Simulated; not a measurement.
# Gd2S4Li2, r2SCAN: a self-consistent calculation at fixed positions

Program: an electronic-structure code (development build), plane waves with its own PAW datasets. The cell is a known structure type with other elements put in, at an estimated volume. It was generated, and needn't be a real material.

## Input

Lengths are in Å, energies in eV and positions fractional. Keys for the starting density, mixing and convergence are left out.

```yaml
crystal:
  lattice:
    - [3.82868924, 6.63148223, 0.0]
    - [-1.91434462, 3.31574112, 0.0]
    - [0.0, -2.21049106, 6.46956085]
  atoms:
    - { symbol: Gd, position: [0.0, 0.0, 0.0], spin: 7.0 }
    - { symbol: Gd, position: [0.5, 0.0, 0.0], spin: -7.0 }
    - { symbol: S, position: [0.12858, 0.25716, 0.77148], spin: 0.0 }
    - { symbol: S, position: [0.62858, 0.25716, 0.77148], spin: 0.0 }
    - { symbol: S, position: [0.37142, 0.74284, 0.22852], spin: 0.0 }
    - { symbol: S, position: [0.87142, 0.74284, 0.22852], spin: 0.0 }
    - { symbol: Li, position: [0.25, 0.5, 0.5], spin: 0.0 }
    - { symbol: Li, position: [0.75, 0.5, 0.5], spin: 0.0 }
kpoints:
  mp_grid: { grid: [3, 6, 3], shift: [0.0, 0.0, 0.0] }
magnetization:
  spin_polarized: true
scf:
  occupations: { method: fermi_dirac }
hamiltonian:
  pseudopotentials: { kind: paw }
  xc: r2scan
basis:
  ecutwfc: 500
```

## Result

- Free energy: -22741.9767 eV per cell, -2842.7471 eV per atom (its zero depends on the PAW datasets)
- Energy extrapolated to zero smearing: -22741.9767 eV per cell
- Valence electrons: 66
- k-points at the start of the run: 28
- Spin: collinear
- Total spin moment of the cell: about 0.0 μB

Electrons near each atom are the smooth valence density's integral over a sphere (radii in Å: Gd 1.40, S 1.32, Li 1.40). The spheres may overlap, only waves up to 11 Å⁻¹ are summed, and the values aren't ionic charges. The spin moments are the program's own, from other spheres that don't overlap.

| Atom | Electrons | Spin moment, μB |
|---|---|---|
| Gd 1 | 15.83 | 6.93 |
| Gd 2 | 15.83 | -6.93 |
| S 3 | 5.50 | -0.01 |
| S 4 | 5.50 | 0.01 |
| S 5 | 5.50 | 0.01 |
| S 6 | 5.50 | -0.01 |
| Li 7 | 2.40 | 0.00 |
| Li 8 | 2.40 | 0.00 |

Long-wave Fourier components of the smooth valence density, as its integral over the cell times exp(-iG·r), in electrons:

| h k l | d, Å | Re | Im |
|---|---|---|---|
| 0 0 1 | 6.470 | 28.7 | 0.00 |
| 2 0 0 | 3.268 | 17.9 | 0.00 |
| 2 1 -1 | 3.268 | 17.9 | 0.00 |
| 0 1 0 | 3.268 | 17.9 | 0.00 |
| 0 0 2 | 3.235 | 14.1 | 0.00 |
| 0 1 -1 | 3.138 | 13.6 | 0.00 |
| 2 1 0 | 3.138 | 13.6 | 0.00 |
| 2 0 -1 | 3.138 | 13.6 | 0.00 |
| 2 0 1 | 2.738 | 31.5 | 0.00 |
| 0 1 1 | 2.738 | 31.5 | 0.00 |
| 2 1 -2 | 2.738 | 31.5 | 0.00 |
| 0 1 -2 | 2.521 | 12.5 | 0.00 |
| 2 1 1 | 2.521 | 12.5 | 0.00 |
| 2 0 -2 | 2.521 | 12.5 | 0.00 |

This state isn't known to be the ground state.
